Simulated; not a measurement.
# Zn4C6Ca4Cu2, r2SCAN: a self-consistent calculation at fixed positions

Program: an electronic-structure code (development build), plane waves with its own PAW datasets. The cell is a known structure type with other elements put in, at an estimated volume. It was generated, and needn't be a real material.

## Input

Lengths are in Å, energies in eV and positions fractional. Keys for the starting density, mixing and convergence are left out.

```yaml
crystal:
  lattice:
    - [1.886963, 3.268316, 0.0]
    - [-1.886963, 3.268316, 0.0]
    - [0.0, 0.0, 20.012627]
  atoms:
    - { symbol: Zn, position: [0.3333, 0.3334, 0.5421] }
    - { symbol: Zn, position: [0.6666, 0.6667, 0.0421] }
    - { symbol: Zn, position: [0.3333, 0.3334, 0.9579] }
    - { symbol: Zn, position: [0.6667, 0.6667, 0.4579] }
    - { symbol: C, position: [0.3333, 0.3334, 0.75] }
    - { symbol: C, position: [0.6666, 0.6667, 0.25] }
    - { symbol: Ca, position: [0.0, 0.0, 0.6582] }
    - { symbol: Ca, position: [0.0, 0.0, 0.1582] }
    - { symbol: Ca, position: [0.0, 0.0, 0.8418] }
    - { symbol: Ca, position: [0.0, 0.0, 0.3418] }
    - { symbol: C, position: [0.3333, 0.3334, 0.076] }
    - { symbol: C, position: [0.6666, 0.6667, 0.576] }
    - { symbol: C, position: [0.3333, 0.3334, 0.424] }
    - { symbol: C, position: [0.6667, 0.6667, 0.924] }
    - { symbol: Cu, position: [0.3333, 0.3334, 0.25] }
    - { symbol: Cu, position: [0.6666, 0.6667, 0.75] }
kpoints:
  mp_grid: { grid: [6, 6, 1], shift: [0.0, 0.0, 0.0] }
magnetization:
  spin_polarized: false
scf:
  occupations: { method: fermi_dirac }
  lower_state_search: "off"
hamiltonian:
  pseudopotentials: { kind: paw }
  xc: r2scan
basis:
  ecutwfc: 500
```

## Result

- Free energy: -35353.1037 eV per cell, -2209.5690 eV per atom (its zero depends on the PAW datasets)
- Energy extrapolated to zero smearing: -35352.8886 eV per cell
- Valence electrons: 150
- k-points at the start of the run: 20
- Spin: not polarised

Electrons near each atom are the smooth valence density's integral over a sphere (radii in Å: Zn 1.40, C 1.06, Ca 1.40, Cu 1.40). The spheres may overlap, only waves up to 11 Å⁻¹ are summed, and the values aren't ionic charges.

| Atom | Electrons |
|---|---|
| Zn 1 | 11.37 |
| Zn 2 | 11.37 |
| Zn 3 | 11.37 |
| Zn 4 | 11.37 |
| C 5 | 3.51 |
| C 6 | 3.51 |
| Ca 7 | 8.50 |
| Ca 8 | 8.50 |
| Ca 9 | 8.50 |
| Ca 10 | 8.50 |
| C 11 | 3.47 |
| C 12 | 3.47 |
| C 13 | 3.47 |
| C 14 | 3.47 |
| Cu 15 | 18.80 |
| Cu 16 | 18.80 |

Long-wave Fourier components of the smooth valence density, as its integral over the cell times exp(-iG·r), in electrons:

| h k l | d, Å | Re | Im |
|---|---|---|---|
| 0 0 2 | 10.006 | -11.1 | 0.00 |
| 0 0 4 | 5.003 | 35.9 | 0.00 |
| 0 0 6 | 3.335 | -23.4 | 0.00 |
| 1 1 0 | 3.268 | -16.4 | 0.00 |
| 0 1 0 | 3.268 | -16.4 | 0.01 |
| 1 0 0 | 3.268 | -16.4 | -0.01 |
| 1 1 1 | 3.226 | 17.7 | 0.00 |
| 1 1 -1 | 3.226 | -17.7 | 0.00 |
| 0 1 1 | 3.226 | -17.7 | 0.01 |
| 0 1 -1 | 3.226 | 17.7 | -0.01 |
| 1 0 1 | 3.226 | -17.7 | -0.01 |
| 1 0 -1 | 3.226 | 17.7 | 0.00 |
| 1 1 2 | 3.107 | -9.75 | 0.00 |
| 1 1 -2 | 3.107 | -9.75 | 0.01 |

This state isn't known to be the ground state.
